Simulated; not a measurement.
# Hf4Si4Ni4, r2SCAN: a self-consistent calculation at fixed positions

Program: an electronic-structure code (development build), plane waves with its own PAW datasets. The cell is a known structure type with other elements put in, at an estimated volume. It was generated, and needn't be a real material.

## Input

Lengths are in Å, energies in eV and positions fractional. Keys for the starting density, mixing and convergence are left out.

```yaml
crystal:
  lattice:
    - [6.350977, 0.0, 0.0]
    - [0.0, 3.744853, 0.0]
    - [0.0, 0.0, 7.312807]
  atoms:
    - { symbol: Hf, position: [0.0274, 0.25, 0.1815] }
    - { symbol: Hf, position: [0.4726, 0.75, 0.6815] }
    - { symbol: Hf, position: [0.5274, 0.25, 0.3185] }
    - { symbol: Hf, position: [0.9726, 0.75, 0.8185] }
    - { symbol: Si, position: [0.7645, 0.25, 0.6312] }
    - { symbol: Si, position: [0.7355, 0.75, 0.1312] }
    - { symbol: Si, position: [0.2645, 0.25, 0.8688] }
    - { symbol: Si, position: [0.2355, 0.75, 0.3688] }
    - { symbol: Ni, position: [0.1426, 0.25, 0.559] }
    - { symbol: Ni, position: [0.3574, 0.75, 0.059] }
    - { symbol: Ni, position: [0.6426, 0.25, 0.941] }
    - { symbol: Ni, position: [0.8574, 0.75, 0.441] }
kpoints:
  mp_grid: { grid: [3, 5, 3], shift: [0.5, 0.0, 0.0] }
magnetization:
  spin_polarized: false
scf:
  occupations: { method: fermi_dirac }
  lower_state_search: "off"
hamiltonian:
  pseudopotentials: { kind: paw }
  xc: r2scan
basis:
  ecutwfc: 500
```

## Result

- Free energy: -88880.2983 eV per cell, -7406.6915 eV per atom (its zero depends on the PAW datasets)
- Energy extrapolated to zero smearing: -88880.2485 eV per cell
- Valence electrons: 192
- k-points at the start of the run: 12
- Spin: not polarised

Electrons near each atom are the smooth valence density's integral over a sphere (radii in Å: Hf 1.40, Si 1.40, Ni 1.38). The spheres may overlap, only waves up to 11 Å⁻¹ are summed, and the values aren't ionic charges.

| Atom | Electrons |
|---|---|
| Hf 1 | 24.08 |
| Hf 2 | 24.08 |
| Hf 3 | 24.08 |
| Hf 4 | 24.08 |
| Si 5 | 3.90 |
| Si 6 | 3.90 |
| Si 7 | 3.90 |
| Si 8 | 3.90 |
| Ni 9 | 18.00 |
| Ni 10 | 18.00 |
| Ni 11 | 18.00 |
| Ni 12 | 18.00 |

Long-wave Fourier components of the smooth valence density, as its integral over the cell times exp(-iG·r), in electrons:

| h k l | d, Å | Re | Im |
|---|---|---|---|
| 1 0 1 | 4.795 | -1.98 | 0.00 |
| 1 0 -1 | 4.795 | -1.98 | 0.00 |
| 0 0 2 | 3.656 | -7.64 | 0.00 |
| 0 1 1 | 3.333 | -42.4 | 0.00 |
| 0 1 -1 | 3.333 | 42.4 | 0.00 |
| 2 0 0 | 3.175 | 50.5 | 0.00 |
| 1 0 2 | 3.169 | -33.7 | 0.00 |
| 1 0 -2 | 3.169 | 33.7 | 0.00 |
| 1 1 1 | 2.951 | 31.7 | 0.00 |
| 1 1 -1 | 2.951 | 31.7 | 0.00 |
| 1 -1 1 | 2.951 | -31.7 | 0.00 |
| 1 -1 -1 | 2.951 | -31.7 | 0.00 |
| 2 0 1 | 2.913 | -2.40 | 0.00 |
| 2 0 -1 | 2.913 | 2.40 | 0.00 |

This state isn't known to be the ground state.
